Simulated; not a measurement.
# OsTl, a composed functional: a self-consistent calculation at fixed positions

Program: an electronic-structure code (development build), plane waves with its own PAW datasets. The cell is a known structure type with other elements put in, at an estimated volume. It was generated, and needn't be a real material.

## Input

Lengths are in Å, energies in eV and positions fractional. Keys for the starting density, mixing and convergence are left out.

```yaml
crystal:
  lattice:
    - [3.346423, 0.0, 0.0]
    - [-1.673211, 2.898094, 0.0]
    - [-1.673211, 0.966031, 4.112137]
  atoms:
    - { symbol: Os, position: [0.5, 0.5, 0.5] }
    - { symbol: Tl, position: [0.0, 0.0, 0.0] }
kpoints:
  mp_grid: { grid: [4, 4, 3], shift: [0, 0, 0] }
magnetization:
  spin_polarized: false
scf:
  occupations: { method: fermi_dirac }
hamiltonian:
  pseudopotentials: { kind: paw }
  xc: { preset: r2scan0, exx: 0.106 }
basis:
  ecutwfc: 500
```

## Result

The hybrid ran on the mesh above. Its free energy and density were then corrected to a 6×6×5 mesh, by adding the change that an r2SCAN run showed between the two meshes.

- Free energy: -22850.6468 eV per cell, -11425.3234 eV per atom (its zero depends on the PAW datasets)
- Valence electrons: 29
- k-points at the start of the run: 17
- Spin: not polarised

Electrons near each atom are the smooth valence density's integral over a sphere (radii in Å: Os 1.40, Tl 1.40). The spheres may overlap, only waves up to 11 Å⁻¹ are summed, and the values aren't ionic charges.

| Atom | Electrons |
|---|---|
| Os 1 | 14.60 |
| Tl 2 | 11.49 |

Long-wave Fourier components of the smooth valence density, as its integral over the cell times exp(-iG·r), in electrons:

| h k l | d, Å | Re | Im |
|---|---|---|---|
| 0 0 1 | 4.112 | -2.67 | 0.00 |
| 0 1 0 | 2.821 | -2.07 | 0.00 |
| 1 -1 -1 | 2.821 | -2.07 | 0.00 |
| 1 0 0 | 2.821 | -2.07 | 0.00 |
| 0 1 1 | 2.623 | 13.7 | 0.00 |
| 1 0 -1 | 2.623 | 13.7 | 0.00 |
| 1 -1 0 | 2.623 | 13.7 | 0.00 |
| 0 1 -1 | 2.112 | 9.83 | 0.00 |
| 1 -1 -2 | 2.112 | 9.85 | 0.00 |
| 1 0 1 | 2.112 | 9.83 | 0.00 |
| 0 0 2 | 2.056 | 9.15 | 0.00 |
| 0 1 2 | 1.879 | -1.06 | 0.00 |
| 1 -1 1 | 1.879 | -1.06 | 0.00 |
| 1 0 -2 | 1.879 | -1.06 | 0.00 |

This state isn't known to be the ground state.
